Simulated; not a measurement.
# Eu4Au2Sn6, r2SCAN: a self-consistent calculation at fixed positions

Program: an electronic-structure code (development build), plane waves with its own PAW datasets. The cell is a known structure type with other elements put in, at an estimated volume. It was generated, and needn't be a real material.

## Input

Lengths are in Å, energies in eV and positions fractional. Keys for the starting density, mixing and convergence are left out.

```yaml
crystal:
  lattice:
    - [-4.567932, 7.911464, 0.0]
    - [4.567932, 0.0, 4.794278]
    - [4.567932, 7.911464, 0.0]
  atoms:
    - { symbol: Eu, position: [0.24852, 0.49704, 0.75148] }
    - { symbol: Eu, position: [0.75148, 0.50296, 0.24852] }
    - { symbol: Eu, position: [0.25, 0.5, 0.25] }
    - { symbol: Eu, position: [0.75, 0.5, 0.75] }
    - { symbol: Au, position: [0.66662, 0.0, 0.66662] }
    - { symbol: Au, position: [0.33338, 0.0, 0.33338] }
    - { symbol: Sn, position: [0.1647, 0.0, 0.1647] }
    - { symbol: Sn, position: [0.8353, 0.0, 0.8353] }
    - { symbol: Sn, position: [0.83414, 0.0, 0.33054] }
    - { symbol: Sn, position: [0.16586, 0.0, 0.66946] }
    - { symbol: Sn, position: [0.66946, 0.0, 0.16586] }
    - { symbol: Sn, position: [0.33054, 0.0, 0.83414] }
kpoints:
  mp_grid: { grid: [3, 4, 3], shift: [0.5, 0.5, 0.5] }
magnetization:
  spin_polarized: false
scf:
  occupations: { method: fermi_dirac, width: 0.0141 }
hamiltonian:
  pseudopotentials: { kind: paw }
  xc: r2scan
basis:
  ecutwfc: 500
```

## Result

- Free energy: -97655.9952 eV per cell, -8137.9996 eV per atom (its zero depends on the PAW datasets)
- Energy extrapolated to zero smearing: -97655.9747 eV per cell
- Valence electrons: 190
- k-points at the start of the run: 18 (the crystal's symmetry wasn't imposed)
- Spin: not polarised

Electrons near each atom are the smooth valence density's integral over a sphere (radii in Å: Eu 1.40, Au 1.40, Sn 1.40). The spheres may overlap, only waves up to 11 Å⁻¹ are summed, and the values aren't ionic charges.

| Atom | Electrons |
|---|---|
| Eu 1 | 14.65 |
| Eu 2 | 14.65 |
| Eu 3 | 14.62 |
| Eu 4 | 14.62 |
| Au 5 | 17.93 |
| Au 6 | 17.93 |
| Sn 7 | 12.49 |
| Sn 8 | 12.49 |
| Sn 9 | 12.49 |
| Sn 10 | 12.49 |
| Sn 11 | 12.49 |
| Sn 12 | 12.49 |

Long-wave Fourier components of the smooth valence density, as its integral over the cell times exp(-iG·r), in electrons:

| h k l | d, Å | Re | Im |
|---|---|---|---|
| 1 0 1 | 7.912 | -3.78 | 0.00 |
| 0 0 1 | 6.103 | -3.82 | 0.00 |
| 0 1 1 | 6.103 | -3.82 | 0.00 |
| 1 0 0 | 6.103 | -3.82 | 0.00 |
| 1 -1 0 | 6.103 | -3.82 | 0.00 |
| 0 1 0 | 4.794 | 45.0 | 0.00 |
| 1 -1 -1 | 4.568 | 9.08 | 0.00 |
| 2 0 1 | 4.124 | 8.99 | 0.00 |
| 2 -1 1 | 4.124 | 8.99 | 0.00 |
| 1 0 2 | 4.124 | 8.99 | 0.00 |
| 1 1 2 | 4.124 | 8.99 | 0.00 |
| 1 1 1 | 4.100 | -3.50 | 0.00 |
| 1 -1 1 | 4.100 | -3.50 | 0.00 |
| 0 1 2 | 3.956 | 2.56 | 0.00 |

This state isn't known to be the ground state.
